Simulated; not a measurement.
# Nd3AlF6, PBE: a self-consistent calculation at fixed positions

Program: an electronic-structure code (development build), plane waves with its own PAW datasets. The cell is a known structure type with other elements put in, then strained and with its atoms displaced. It was generated, and needn't be a real material.

## Input

Lengths are in Å, energies in eV and positions fractional. Keys for the starting density, mixing and convergence are left out.

```yaml
crystal:
  lattice:
    - [-0.01974, 4.15905, 4.257911]
    - [4.278989, -0.029342, 4.267512]
    - [4.264552, 4.154214, -0.014904]
  atoms:
    - { symbol: Nd, position: [0.032097, 0.988145, 0.018955] }
    - { symbol: Nd, position: [0.245708, 0.220296, 0.294974] }
    - { symbol: Nd, position: [0.736306, 0.776912, 0.721604] }
    - { symbol: Al, position: [0.515351, 0.482467, 0.50755] }
    - { symbol: F, position: [0.28699, 0.268221, 0.73447] }
    - { symbol: F, position: [0.709445, 0.700167, 0.27907] }
    - { symbol: F, position: [0.723456, 0.286499, 0.280346] }
    - { symbol: F, position: [0.298128, 0.707768, 0.716875] }
    - { symbol: F, position: [0.272047, 0.69068, 0.312165] }
    - { symbol: F, position: [0.721536, 0.279896, 0.726855] }
kpoints:
  mp_grid: { grid: [4, 4, 4], shift: [0.0, 0.0, 0.0] }
magnetization:
  spin_polarized: false
scf:
  occupations: { method: fermi_dirac }
  lower_state_search: "off"
hamiltonian:
  pseudopotentials: { kind: paw }
  xc: pbe
basis:
  ecutwfc: 420
```

## Result

- Free energy: -27382.5928 eV per cell, -2738.2593 eV per atom (its zero depends on the PAW datasets)
- Energy extrapolated to zero smearing: -27381.6887 eV per cell
- Valence electrons: 87
- k-points at the start of the run: 36
- Spin: not polarised

Electrons near each atom are the smooth valence density's integral over a sphere (radii in Å: Nd 1.40, Al 1.40, F 0.96). The spheres may overlap, only waves up to 11 Å⁻¹ are summed, and the values aren't ionic charges.

| Atom | Electrons |
|---|---|
| Nd 1 | 11.78 |
| Nd 2 | 11.63 |
| Nd 3 | 11.64 |
| Al 4 | 4.56 |
| F 5 | 6.76 |
| F 6 | 6.77 |
| F 7 | 6.77 |
| F 8 | 6.75 |
| F 9 | 6.78 |
| F 10 | 6.77 |

Long-wave Fourier components of the smooth valence density, as its integral over the cell times exp(-iG·r), in electrons:

| h k l | d, Å | Re | Im |
|---|---|---|---|
| 0 1 0 | 4.917 | 3.15 | 0.05 |
| 1 0 0 | 4.902 | -0.11 | -1.85 |
| 0 0 1 | 4.894 | -3.69 | -0.48 |
| 1 1 1 | 4.871 | 1.60 | -2.58 |
| 0 1 1 | 4.282 | 5.39 | 0.47 |
| 1 1 0 | 4.270 | 5.55 | -2.91 |
| 1 0 1 | 4.171 | 5.52 | -3.20 |
| 1 0 -1 | 3.025 | 10.9 | 2.56 |
| 1 2 1 | 3.022 | 12.3 | -1.33 |
| 1 -1 0 | 3.000 | 11.3 | -0.69 |
| 0 1 -1 | 2.993 | 10.7 | -1.21 |
| 1 1 2 | 2.976 | 9.87 | -0.97 |
| 2 1 1 | 2.975 | 10.6 | -3.98 |
| 0 2 1 | 2.581 | 4.47 | -0.19 |

This state isn't known to be the ground state.
